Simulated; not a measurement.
# Ag2Sc2O4, PBE: a self-consistent calculation at fixed positions

Program: an electronic-structure code (development build), plane waves with its own PAW datasets. The cell matches entry 1509495 of the Crystallography Open Database, at 1.006 times its volume per atom.

## Input

Lengths are in Å, energies in eV and positions fractional. Keys for the starting density, mixing and convergence are left out.

```yaml
crystal:
  lattice:
    - [1.6185, 2.803322, 0.0]
    - [-1.6185, 2.803322, 0.0]
    - [0.0, 0.0, 12.401618]
  atoms:
    - { symbol: Ag, position: [0.3333, 0.3334, 0.25] }
    - { symbol: Ag, position: [0.6666, 0.6667, 0.75] }
    - { symbol: Sc, position: [0.0, 0.0, 0.0] }
    - { symbol: Sc, position: [0.0, 0.0, 0.5] }
    - { symbol: O, position: [0.3333, 0.3334, 0.0818] }
    - { symbol: O, position: [0.6666, 0.6667, 0.5818] }
    - { symbol: O, position: [0.3333, 0.3334, 0.4182] }
    - { symbol: O, position: [0.6667, 0.6667, 0.9182] }
kpoints:
  mp_grid: { grid: [6, 6, 2], shift: [0.0, 0.0, 0.5] }
magnetization:
  spin_polarized: false
scf:
  occupations: { method: fermi_dirac }
  lower_state_search: "off"
hamiltonian:
  pseudopotentials: { kind: paw }
  xc: pbe
basis:
  ecutwfc: 420
```

## Result

- Free energy: -21730.7975 eV per cell, -2716.3497 eV per atom (its zero depends on the PAW datasets)
- Energy extrapolated to zero smearing: -21730.7975 eV per cell
- Valence electrons: 84
- k-points at the start of the run: 36
- Spin: not polarised

Electrons near each atom are the smooth valence density's integral over a sphere (radii in Å: Ag 1.40, Sc 1.40, O 0.95). The spheres may overlap, only waves up to 11 Å⁻¹ are summed, and the values aren't ionic charges.

| Atom | Electrons |
|---|---|
| Ag 1 | 18.07 |
| Ag 2 | 18.07 |
| Sc 3 | 10.00 |
| Sc 4 | 10.00 |
| O 5 | 5.72 |
| O 6 | 5.72 |
| O 7 | 5.72 |
| O 8 | 5.72 |

Long-wave Fourier components of the smooth valence density, as the integral over the cell of the density times exp(-iG·r), in electrons:

| h k l | d, Å | Re | Im |
|---|---|---|---|
| 0 0 2 | 6.201 | -3.76 | 0.00 |
| 0 0 4 | 3.100 | 30.4 | 0.00 |
| 0 1 0 | 2.803 | -8.76 | 0.01 |
| 1 0 0 | 2.803 | -8.76 | -0.01 |
| 1 1 0 | 2.803 | -8.75 | 0.00 |
| 0 1 1 | 2.734 | -27.5 | 0.01 |
| 0 1 -1 | 2.734 | 27.5 | -0.01 |
| 1 0 1 | 2.734 | -27.5 | -0.01 |
| 1 0 -1 | 2.734 | 27.5 | 0.01 |
| 1 1 1 | 2.734 | 27.5 | 0.00 |
| 1 1 -1 | 2.734 | -27.5 | 0.00 |
| 0 1 2 | 2.554 | 17.8 | 0.00 |
| 0 1 -2 | 2.554 | 17.8 | 0.00 |
| 1 0 2 | 2.554 | 17.8 | 0.00 |

This state isn't known to be the ground state.
